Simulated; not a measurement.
# S4CdAl2, r2SCAN: a self-consistent calculation at fixed positions

Program: an electronic-structure code (development build), plane waves with its own PAW datasets. The cell is strained, with displaced atoms. It was generated, and needn't be a real material.

## Input

Lengths are in Å, energies in eV and positions fractional. Keys for the starting density, mixing and convergence are left out.

```yaml
crystal:
  lattice:
    - [-0.114945, 5.450324, 0.070454]
    - [5.476058, -0.114945, 0.077548]
    - [2.608639, 2.602351, -5.034794]
  atoms:
    - { symbol: S, position: [0.366759, 0.381403, 0.741745] }
    - { symbol: S, position: [0.616182, 0.11271, 0.263252] }
    - { symbol: S, position: [0.889887, 0.876882, 0.733569] }
    - { symbol: S, position: [0.121232, 0.628628, 0.249009] }
    - { symbol: Cd, position: [0.498839, 0.500645, 0.002122] }
    - { symbol: Al, position: [0.746131, 0.249361, 0.503559] }
    - { symbol: Al, position: [0.004324, 0.001943, 0.996007] }
kpoints:
  mp_grid: { grid: [4, 4, 4], shift: [0.0, 0.0, 0.5] }
magnetization:
  spin_polarized: false
scf:
  occupations: { method: cold, width: 0.0605 }
  lower_state_search: "off"
hamiltonian:
  pseudopotentials: { kind: paw }
  xc: r2scan
basis:
  ecutwfc: 500
```

## Result

- Free energy: -12979.4831 eV per cell, -1854.2119 eV per atom (its zero depends on the PAW datasets)
- Energy extrapolated to zero smearing: -12979.4831 eV per cell
- Valence electrons: 50
- k-points at the start of the run: 32
- Spin: not polarised

Electrons near each atom are the smooth valence density's integral over a sphere (radii in Å: S 1.32, Cd 1.40, Al 1.40). The spheres may overlap, only waves up to 11 Å⁻¹ are summed, and the values aren't ionic charges.

| Atom | Electrons |
|---|---|
| S 1 | 5.52 |
| S 2 | 5.49 |
| S 3 | 5.49 |
| S 4 | 5.50 |
| Cd 5 | 19.11 |
| Al 6 | 2.28 |
| Al 7 | 2.24 |

Long-wave Fourier components of the smooth valence density, as its integral over the cell times exp(-iG·r), in electrons:

| h k l | d, Å | Re | Im |
|---|---|---|---|
| 0 0 1 | 5.106 | 16.0 | -0.19 |
| 0 1 0 | 4.882 | -15.1 | -0.94 |
| 1 0 0 | 4.859 | -15.0 | 0.66 |
| 0 1 1 | 4.765 | -15.5 | 1.40 |
| 1 0 1 | 4.753 | -14.8 | -1.13 |
| 1 -1 0 | 3.944 | 15.4 | 0.08 |
| 1 1 1 | 3.780 | 15.2 | -0.20 |
| 1 -1 1 | 3.124 | 14.5 | 11.5 |
| 1 -1 -1 | 3.119 | 14.7 | -11.1 |
| 1 1 0 | 3.095 | 14.6 | 11.3 |
| 1 1 2 | 2.983 | 14.7 | -10.8 |
| 0 1 -1 | 2.929 | -13.3 | 0.36 |
| 1 0 -1 | 2.921 | -13.0 | -1.04 |
| 0 1 2 | 2.853 | -12.3 | 0.18 |

This state isn't known to be the ground state.
